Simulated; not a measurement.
# Fe2Cr4O8, a composed functional: a self-consistent calculation at fixed positions

Program: an electronic-structure code (development build), plane waves with its own PAW datasets. The cell matches entry 9017077 of the Crystallography Open Database, at 1.010 times its volume per atom.

## Input

Lengths are in Å, energies in eV and positions fractional. Keys for the starting density, mixing and convergence are left out.

```yaml
crystal:
  lattice:
    - [2.894418, 0.0, 0.0]
    - [1.447209, -4.776816, 0.0]
    - [0.0, 0.0, -9.786937]
  atoms:
    - { symbol: Fe, position: [0.1128, 0.7744, 0.75] }
    - { symbol: Fe, position: [0.8872, 0.2256, 0.25] }
    - { symbol: Cr, position: [0.3686, 0.2628, 0.9286] }
    - { symbol: Cr, position: [0.6314, 0.7372, 0.4286] }
    - { symbol: Cr, position: [0.6314, 0.7372, 0.0714] }
    - { symbol: Cr, position: [0.3686, 0.2628, 0.5714] }
    - { symbol: O, position: [0.0, 0.0, 0.0] }
    - { symbol: O, position: [0.0, 0.0, 0.5] }
    - { symbol: O, position: [0.4656, 0.0688, 0.75] }
    - { symbol: O, position: [0.5344, 0.9312, 0.25] }
    - { symbol: O, position: [0.264, 0.472, 0.3891] }
    - { symbol: O, position: [0.736, 0.528, 0.8891] }
    - { symbol: O, position: [0.736, 0.528, 0.6109] }
    - { symbol: O, position: [0.264, 0.472, 0.1109] }
kpoints:
  mp_grid: { grid: [6, 4, 2], shift: [0.0, 0.0, 0.5] }
magnetization:
  spin_polarized: false
scf:
  occupations: { method: methfessel_paxton, width: 0.0551 }
  lower_state_search: "off"
hamiltonian:
  pseudopotentials: { kind: paw }
  xc: { exchange: { rpbe: 0.51, b88: 0.49 }, correlation: vwn5 }
basis:
  ecutwfc: 420
```

## Result

- Free energy: -27273.5473 eV per cell, -1948.1105 eV per atom (its zero depends on the PAW datasets)
- Energy extrapolated to zero smearing: -27273.5475 eV per cell
- Valence electrons: 136
- k-points at the start of the run: 14
- Spin: not polarised

Electrons near each atom are the smooth valence density's integral over a sphere (radii in Å: Fe 1.40, Cr 1.40, O 0.95). The spheres may overlap, only waves up to 11 Å⁻¹ are summed, and the values aren't ionic charges.

| Atom | Electrons |
|---|---|
| Fe 1 | 15.47 |
| Fe 2 | 15.47 |
| Cr 3 | 14.06 |
| Cr 4 | 14.06 |
| Cr 5 | 14.06 |
| Cr 6 | 14.06 |
| O 7 | 5.75 |
| O 8 | 5.75 |
| O 9 | 5.73 |
| O 10 | 5.73 |
| O 11 | 5.75 |
| O 12 | 5.75 |
| O 13 | 5.75 |
| O 14 | 5.75 |

Long-wave Fourier components of the smooth valence density, as the integral over the cell of the density times exp(-iG·r), in electrons:

| h k l | d, Å | Re | Im |
|---|---|---|---|
| 0 0 2 | 4.894 | 5.33 | 0.00 |
| 0 1 0 | 4.777 | -0.18 | 0.00 |
| 0 1 1 | 4.293 | -4.91 | 0.00 |
| 0 1 -1 | 4.293 | 4.91 | 0.00 |
| 0 1 2 | 3.418 | -8.24 | 0.00 |
| 0 1 -2 | 3.418 | -8.24 | 0.00 |
| 1 0 0 | 2.770 | -8.68 | 0.00 |
| 1 1 0 | 2.770 | -8.69 | 0.00 |
| 0 1 3 | 2.694 | 48.8 | 0.00 |
| 0 1 -3 | 2.694 | -48.8 | 0.00 |
| 1 0 1 | 2.665 | 16.0 | 0.00 |
| 1 0 -1 | 2.665 | -16.0 | 0.00 |
| 1 1 1 | 2.665 | -16.0 | 0.00 |
| 1 1 -1 | 2.665 | 16.0 | 0.00 |

This state isn't known to be the ground state. Spin polarisation was switched off, and a magnetic state may lie much lower.
